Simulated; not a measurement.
# Pb2O6Rb4, r2SCAN: a self-consistent calculation at fixed positions

Program: an electronic-structure code (development build), plane waves with its own PAW datasets. The cell is strained, with displaced atoms. It was generated, and needn't be a real material.

## Input

Lengths are in Å, energies in eV and positions fractional. Keys for the starting density, mixing and convergence are left out.

```yaml
crystal:
  lattice:
    - [5.384715, 3.72854, 0.002722]
    - [5.356854, -3.688248, -0.0269]
    - [0.013409, -0.02376, -5.97331]
  atoms:
    - { symbol: Pb, position: [0.083675, 0.877711, 0.728733] }
    - { symbol: Pb, position: [0.914627, 0.0913, 0.209592] }
    - { symbol: O, position: [0.112828, 0.133294, 0.018714] }
    - { symbol: O, position: [0.918256, 0.823014, 0.499754] }
    - { symbol: O, position: [0.864926, 0.870639, 0.069494] }
    - { symbol: O, position: [0.12328, 0.148042, 0.474403] }
    - { symbol: O, position: [0.399715, 0.56329, 0.815302] }
    - { symbol: O, position: [0.593909, 0.353943, 0.3268] }
    - { symbol: Rb, position: [0.504723, 0.191357, 0.75607] }
    - { symbol: Rb, position: [0.515334, 0.829177, 0.269917] }
    - { symbol: Rb, position: [0.759617, 0.586535, 0.750089] }
    - { symbol: Rb, position: [0.170327, 0.497354, 0.252099] }
kpoints:
  mp_grid: { grid: [3, 3, 3], shift: [0.0, 0.0, 0.5] }
magnetization:
  spin_polarized: false
scf:
  occupations: { method: fermi_dirac }
  lower_state_search: "off"
hamiltonian:
  pseudopotentials: { kind: paw }
  xc: r2scan
basis:
  ecutwfc: 500
```

## Result

- Free energy: -40359.7638 eV per cell, -3363.3136 eV per atom (its zero depends on the PAW datasets)
- Energy extrapolated to zero smearing: -40359.7546 eV per cell
- Valence electrons: 100
- k-points at the start of the run: 14
- Spin: not polarised

Electrons near each atom are the smooth valence density's integral over a sphere (radii in Å: Pb 1.40, O 0.95, Rb 1.40). The spheres may overlap, only waves up to 11 Å⁻¹ are summed, and the values aren't ionic charges.

| Atom | Electrons |
|---|---|
| Pb 1 | 12.22 |
| Pb 2 | 12.97 |
| O 3 | 5.75 |
| O 4 | 5.77 |
| O 5 | 5.82 |
| O 6 | 5.56 |
| O 7 | 5.53 |
| O 8 | 5.49 |
| Rb 9 | 7.55 |
| Rb 10 | 7.49 |
| Rb 11 | 7.55 |
| Rb 12 | 7.53 |

Long-wave Fourier components of the smooth valence density, as its integral over the cell times exp(-iG·r), in electrons:

| h k l | d, Å | Re | Im |
|---|---|---|---|
| 1 0 0 | 6.125 | 17.2 | 0.99 |
| 0 1 0 | 6.082 | 15.5 | 2.89 |
| 0 0 1 | 5.973 | -0.31 | -3.62 |
| 1 1 0 | 5.371 | 17.9 | 6.53 |
| 1 0 -1 | 4.285 | -4.83 | 5.26 |
| 0 1 1 | 4.281 | -7.88 | -5.99 |
| 1 0 1 | 4.268 | 5.95 | -4.45 |
| 0 1 -1 | 4.242 | 11.5 | 3.79 |
| 1 1 1 | 4.003 | 0.16 | 0.83 |
| 1 1 -1 | 3.985 | 3.62 | -1.83 |
| 1 -1 0 | 3.708 | 24.7 | -2.60 |
| 2 1 0 | 3.234 | 3.84 | -0.36 |
| 1 2 0 | 3.215 | 0.62 | -5.41 |
| 1 -1 -1 | 3.162 | -20.5 | 6.95 |

This state isn't known to be the ground state.
